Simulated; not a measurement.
# Bi2MnSnTe4, PBEsol: a self-consistent calculation at fixed positions

Program: an electronic-structure code (development build), plane waves with its own PAW datasets. The cell is a known structure type with other elements put in, at an estimated volume. It was generated, and needn't be a real material.

## Input

Lengths are in Å, energies in eV and positions fractional. Keys for the starting density, mixing and convergence are left out.

```yaml
crystal:
  lattice:
    - [-4.311941, 4.311941, 3.626903]
    - [4.311941, -4.311941, 3.626903]
    - [4.311941, 4.311941, -3.626903]
  atoms:
    - { symbol: Bi, position: [0.5, 0.0, 0.5] }
    - { symbol: Bi, position: [0.0, 0.5, 0.5] }
    - { symbol: Mn, position: [0.5, 0.5, 0.0] }
    - { symbol: Sn, position: [0.0, 0.0, 0.0] }
    - { symbol: Te, position: [0.4262, 0.4262, 0.3588] }
    - { symbol: Te, position: [0.5738, 0.9326, 0.0] }
    - { symbol: Te, position: [0.0674, 0.0674, 0.6412] }
    - { symbol: Te, position: [0.9326, 0.5738, 0.0] }
kpoints:
  mp_grid: { grid: [3, 3, 3], shift: [0.0, 0.0, 0.0] }
magnetization:
  spin_polarized: false
scf:
  occupations: { method: fermi_dirac, width: 0.0148 }
  lower_state_search: "off"
hamiltonian:
  pseudopotentials: { kind: paw }
  xc: pbesol
basis:
  ecutwfc: 420
```

## Result

- Free energy: -61904.7702 eV per cell, -7738.0963 eV per atom (its zero depends on the PAW datasets)
- Energy extrapolated to zero smearing: -61904.7666 eV per cell
- Valence electrons: 123
- k-points at the start of the run: 6
- Spin: not polarised

Electrons near each atom are the smooth valence density's integral over a sphere (radii in Å: Bi 1.40, Mn 1.40, Sn 1.40, Te 1.40). The spheres may overlap, only waves up to 11 Å⁻¹ are summed, and the values aren't ionic charges.

| Atom | Electrons |
|---|---|
| Bi 1 | 12.58 |
| Bi 2 | 12.58 |
| Mn 3 | 13.97 |
| Sn 4 | 12.23 |
| Te 5 | 13.99 |
| Te 6 | 13.99 |
| Te 7 | 13.99 |
| Te 8 | 13.99 |

Long-wave Fourier components of the smooth valence density, as its integral over the cell times exp(-iG·r), in electrons:

| h k l | d, Å | Re | Im |
|---|---|---|---|
| 0 0 1 | 6.098 | 10.6 | 0.00 |
| 1 -1 0 | 6.098 | 10.6 | 0.00 |
| 0 1 0 | 5.551 | -1.28 | 0.00 |
| 0 1 -1 | 5.551 | -1.28 | 0.00 |
| 1 0 0 | 5.551 | -1.28 | 0.00 |
| 1 0 -1 | 5.551 | -1.28 | 0.00 |
| 1 -1 1 | 4.312 | 13.5 | 0.00 |
| 1 -1 -1 | 4.312 | 13.5 | 0.00 |
| 1 1 -1 | 3.627 | -3.88 | 0.00 |
| 0 1 1 | 3.405 | -2.38 | 29.0 |
| 0 1 -2 | 3.405 | -2.38 | 29.0 |
| 1 0 1 | 3.405 | -2.38 | 29.0 |
| 1 0 -2 | 3.405 | -2.38 | 29.0 |
| 1 -2 0 | 3.405 | -2.38 | 29.0 |

This state isn't known to be the ground state.
